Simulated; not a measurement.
# NdIr3, PBE +U: a self-consistent calculation at fixed positions

Program: an electronic-structure code (development build), plane waves with its own PAW datasets. The cell matches entry 1537687 of the Crystallography Open Database, at 1.017 times its volume per atom.

## Input

Lengths are in Å, energies in eV and positions fractional. Keys for the starting density, mixing and convergence are left out.

```yaml
crystal:
  lattice:
    - [3.85812178, 0.0, 0.0]
    - [0.0, 3.85812178, 0.0]
    - [0.0, 0.0, 3.85812178]
  atoms:
    - { symbol: Nd, position: [0.0, 0.0, 0.0], spin: 3.0 }
    - { symbol: Ir, position: [0.0, 0.5, 0.5], spin: 1.0 }
    - { symbol: Ir, position: [0.5, 0.0, 0.5], spin: 1.0 }
    - { symbol: Ir, position: [0.5, 0.5, 0.0], spin: 1.0 }
kpoints:
  mp_grid: { grid: [5, 5, 5], shift: [0.5, 0.5, 0.5] }
magnetization:
  spin_polarized: true
scf:
  occupations: { method: fermi_dirac }
hamiltonian:
  pseudopotentials: { kind: paw }
  xc: pbe
  hubbard: { projectors: atomic, sites: [{ species: Nd, l: f, u_eff: 7.12 }] }
basis:
  ecutwfc: 420
```

## Result

- Free energy: -43134.3527 eV per cell, -10783.5882 eV per atom (its zero depends on the PAW datasets)
- Energy extrapolated to zero smearing: -43134.3129 eV per cell
- Valence electrons: 65
- k-points at the start of the run: 63 (the crystal's symmetry wasn't imposed)
- Spin: collinear
- Total spin moment of the cell: about 3.0 μB

Electrons near each atom are the smooth valence density's integral over a sphere (radii in Å: Nd 1.40, Ir 1.40). The spheres may overlap, only waves up to 11 Å⁻¹ are summed, and the values aren't ionic charges. The spin moments are the program's own, from other spheres that don't overlap.

| Atom | Electrons | Spin moment, μB |
|---|---|---|
| Nd 1 | 12.42 | 2.94 |
| Ir 2 | 16.42 | -0.02 |
| Ir 3 | 16.42 | -0.02 |
| Ir 4 | 16.42 | -0.02 |

Eigenvalues of the Hubbard occupation matrices (spin up; spin down):

- Nd 1 4f: 0.02 0.03 0.03 0.04 0.99 0.99 1.00; 0.02 0.02 0.02 0.02 0.03 0.03 0.03

Long-wave Fourier components of the smooth valence density, as the integral over the cell of the density times exp(-iG·r), in electrons:

| h k l | d, Å | Re | Im |
|---|---|---|---|
| 0 0 1 | 3.858 | -3.46 | 0.00 |
| 0 1 0 | 3.858 | -3.46 | 0.00 |
| 1 0 0 | 3.858 | -3.46 | 0.00 |
| 0 1 1 | 2.728 | -3.27 | 0.00 |
| 0 1 -1 | 2.728 | -3.27 | 0.00 |
| 1 0 1 | 2.728 | -3.27 | 0.00 |
| 1 0 -1 | 2.728 | -3.27 | 0.00 |
| 1 1 0 | 2.728 | -3.27 | 0.00 |
| 1 -1 0 | 2.728 | -3.27 | 0.00 |
| 1 1 1 | 2.228 | 24.5 | 0.00 |
| 1 1 -1 | 2.228 | 24.5 | 0.00 |
| 1 -1 1 | 2.228 | 24.5 | 0.00 |
| 1 -1 -1 | 2.228 | 24.5 | 0.00 |
| 0 0 2 | 1.929 | 18.7 | 0.00 |

This state isn't known to be the ground state. An open f shell has many self-consistent states, and a run often ends in a higher one.
